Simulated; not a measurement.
# Ta8Al24, r2SCAN: a self-consistent calculation at fixed positions

Program: an electronic-structure code (development build), plane waves with its own PAW datasets. The cell is disordered. It was generated, and needn't be a real material.

## Input

Lengths are in Å, energies in eV and positions fractional. Keys for the starting density, mixing and convergence are left out.

```yaml
crystal:
  lattice:
    - [8.221533, 1.22389, -0.743688]
    - [2.014001, 9.35339, 0.4063]
    - [-0.347037, -1.599927, 7.295506]
  atoms:
    - { symbol: Ta, position: [0.278853, 0.594485, 0.763433] }
    - { symbol: Ta, position: [0.888489, 0.668926, 0.746736] }
    - { symbol: Ta, position: [0.49201, 0.237369, 0.71385] }
    - { symbol: Ta, position: [0.197532, 0.181088, 0.448335] }
    - { symbol: Ta, position: [0.677767, 0.827754, 0.296761] }
    - { symbol: Ta, position: [0.836162, 0.390283, 0.514472] }
    - { symbol: Ta, position: [0.503407, 0.40048, 0.096212] }
    - { symbol: Ta, position: [0.852365, 0.363829, 0.917595] }
    - { symbol: Al, position: [0.856577, 0.86961, 0.052573] }
    - { symbol: Al, position: [0.99773, 0.81778, 0.535512] }
    - { symbol: Al, position: [0.607684, 0.580768, 0.742252] }
    - { symbol: Al, position: [0.480064, 0.43842, 0.491943] }
    - { symbol: Al, position: [0.952147, 0.58663, 0.391777] }
    - { symbol: Al, position: [0.097582, 0.127337, 0.068384] }
    - { symbol: Al, position: [0.116861, 0.386195, 0.761179] }
    - { symbol: Al, position: [0.551597, 0.809998, 0.620378] }
    - { symbol: Al, position: [0.840647, 0.082451, 0.905374] }
    - { symbol: Al, position: [0.107299, 0.375732, 0.193691] }
    - { symbol: Al, position: [0.228097, 0.600451, 0.26127] }
    - { symbol: Al, position: [0.565954, 0.611884, 0.364803] }
    - { symbol: Al, position: [0.266459, 0.833829, 0.4879] }
    - { symbol: Al, position: [0.815839, 0.187996, 0.217057] }
    - { symbol: Al, position: [0.567324, 0.038315, 0.062969] }
    - { symbol: Al, position: [0.300926, 0.222787, 0.974891] }
    - { symbol: Al, position: [0.104381, 0.871483, 0.928582] }
    - { symbol: Al, position: [0.72543, 0.962639, 0.639384] }
    - { symbol: Al, position: [0.062173, 0.962531, 0.256649] }
    - { symbol: Al, position: [0.367906, 0.913267, 0.900375] }
    - { symbol: Al, position: [0.121489, 0.091812, 0.743028] }
    - { symbol: Al, position: [0.585319, 0.175314, 0.367061] }
    - { symbol: Al, position: [0.502764, 0.678359, 0.038542] }
    - { symbol: Al, position: [0.885755, 0.085206, 0.505698] }
kpoints:
  mp_grid: { grid: [3, 2, 3], shift: [0.0, 0.0, 0.5] }
magnetization:
  spin_polarized: false
scf:
  occupations: { method: fermi_dirac }
  lower_state_search: "off"
hamiltonian:
  pseudopotentials: { kind: paw }
  xc: r2scan
basis:
  ecutwfc: 500
```

## Result

- Free energy: -92505.7205 eV per cell, -2890.8038 eV per atom (its zero depends on the PAW datasets)
- Energy extrapolated to zero smearing: -92505.4102 eV per cell
- Valence electrons: 176
- k-points at the start of the run: 10
- Spin: not polarised

Electrons near each atom are the smooth valence density's integral over a sphere (radii in Å: Ta 1.40, Al 1.40). The spheres may overlap, only waves up to 11 Å⁻¹ are summed, and the values aren't ionic charges.

| Atom | Electrons |
|---|---|
| Ta 1 | 11.04 |
| Ta 2 | 11.18 |
| Ta 3 | 11.06 |
| Ta 4 | 11.05 |
| Ta 5 | 11.19 |
| Ta 6 | 11.22 |
| Ta 7 | 11.09 |
| Ta 8 | 11.08 |
| Al 9 | 2.58 |
| Al 10 | 2.59 |
| Al 11 | 2.62 |
| Al 12 | 2.56 |
| Al 13 | 2.40 |
| Al 14 | 2.88 |
| Al 15 | 2.43 |
| Al 16 | 2.60 |
| Al 17 | 2.73 |
| Al 18 | 2.47 |
| Al 19 | 2.09 |
| Al 20 | 2.55 |
| Al 21 | 2.38 |
| Al 22 | 2.65 |
| Al 23 | 2.49 |
| Al 24 | 2.65 |
| Al 25 | 2.63 |
| Al 26 | 2.71 |
| Al 27 | 2.73 |
| Al 28 | 2.42 |
| Al 29 | 2.52 |
| Al 30 | 2.48 |
| Al 31 | 2.38 |
| Al 32 | 2.63 |

Long-wave Fourier components of the smooth valence density, as its integral over the cell times exp(-iG·r), in electrons:

| h k l | d, Å | Re | Im |
|---|---|---|---|
| 0 1 0 | 8.906 | -19.4 | -15.6 |
| 1 0 0 | 7.779 | -1.08 | 13.1 |
| 0 0 1 | 7.313 | -7.44 | 17.1 |
| 1 1 0 | 7.127 | -3.52 | -0.62 |
| 0 1 -1 | 6.051 | -5.81 | 14.9 |
| 1 1 -1 | 5.728 | 24.2 | 6.15 |
| 1 0 -1 | 5.651 | -12.0 | -6.56 |
| 0 1 1 | 5.322 | -5.46 | -15.0 |
| 1 -1 0 | 5.092 | 7.40 | -7.59 |
| 1 0 1 | 5.055 | -1.77 | 7.24 |
| 1 1 1 | 4.648 | 5.12 | 9.71 |
| 1 2 0 | 4.561 | -23.8 | -7.58 |
| 0 2 0 | 4.453 | -15.5 | 7.52 |
| 1 2 -1 | 4.269 | 7.94 | -12.2 |

This state isn't known to be the ground state.
